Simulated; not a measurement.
# ZrB12, r2SCAN: a self-consistent calculation at fixed positions

Program: an electronic-structure code (development build), plane waves with its own PAW datasets. The cell is strained, with displaced atoms. It was generated, and needn't be a real material.

## Input

Lengths are in Å, energies in eV and positions fractional. Keys for the starting density, mixing and convergence are left out.

```yaml
crystal:
  lattice:
    - [-0.121945, 3.572467, 3.521358]
    - [3.740275, -0.166524, 3.565937]
    - [3.580588, 3.45736, -0.006838]
  atoms:
    - { symbol: Zr, position: [0.981453, 0.005476, 0.003581] }
    - { symbol: B, position: [0.83311, 0.502625, 0.492068] }
    - { symbol: B, position: [0.847012, 0.500696, 0.154908] }
    - { symbol: B, position: [0.494611, 0.836677, 0.16881] }
    - { symbol: B, position: [0.492831, 0.828534, 0.51321] }
    - { symbol: B, position: [0.155775, 0.50662, 0.502298] }
    - { symbol: B, position: [0.506828, 0.144528, 0.502478] }
    - { symbol: B, position: [0.510301, 0.164276, 0.828254] }
    - { symbol: B, position: [0.162401, 0.496317, 0.833013] }
    - { symbol: B, position: [0.160998, 0.833204, 0.505913] }
    - { symbol: B, position: [0.49944, 0.48615, 0.839442] }
    - { symbol: B, position: [0.505233, 0.500655, 0.157594] }
    - { symbol: B, position: [0.842267, 0.160844, 0.503757] }
kpoints:
  mp_grid: { grid: [4, 4, 5], shift: [0.0, 0.0, 0.5] }
magnetization:
  spin_polarized: false
scf:
  occupations: { method: methfessel_paxton, width: 0.016 }
  lower_state_search: "off"
hamiltonian:
  pseudopotentials: { kind: paw }
  xc: r2scan
basis:
  ecutwfc: 500
```

## Result

- Free energy: -6075.2643 eV per cell, -467.3280 eV per atom (its zero depends on the PAW datasets)
- Energy extrapolated to zero smearing: -6075.2643 eV per cell
- Valence electrons: 48
- k-points at the start of the run: 42
- Spin: not polarised

Electrons near each atom are the smooth valence density's integral over a sphere (radii in Å: Zr 1.40, B 1.15). The spheres may overlap, only waves up to 11 Å⁻¹ are summed, and the values aren't ionic charges.

| Atom | Electrons |
|---|---|
| Zr 1 | 10.08 |
| B 2 | 3.78 |
| B 3 | 3.74 |
| B 4 | 3.65 |
| B 5 | 3.80 |
| B 6 | 3.68 |
| B 7 | 3.62 |
| B 8 | 3.77 |
| B 9 | 3.83 |
| B 10 | 3.74 |
| B 11 | 3.85 |
| B 12 | 3.67 |
| B 13 | 3.69 |

Long-wave Fourier components of the smooth valence density, as its integral over the cell times exp(-iG·r), in electrons:

| h k l | d, Å | Re | Im |
|---|---|---|---|
| 0 1 0 | 4.318 | 2.20 | -0.15 |
| 1 0 0 | 4.247 | 2.32 | 1.06 |
| 0 0 1 | 4.079 | 2.12 | 0.20 |
| 1 1 1 | 4.067 | 1.94 | 0.74 |
| 0 1 1 | 3.713 | 6.72 | -0.71 |
| 1 0 1 | 3.590 | 6.61 | 0.53 |
| 1 1 0 | 3.547 | 6.61 | 0.62 |
| 1 -1 0 | 2.686 | 0.94 | 0.78 |
| 1 2 1 | 2.577 | 1.79 | 0.04 |
| 1 0 -1 | 2.553 | 1.35 | 0.88 |
| 0 1 -1 | 2.541 | 1.10 | -0.40 |
| 2 1 1 | 2.506 | 1.17 | 0.69 |
| 1 1 2 | 2.487 | 1.49 | -0.10 |
| 0 2 1 | 2.281 | 6.35 | -0.10 |

This state isn't known to be the ground state.
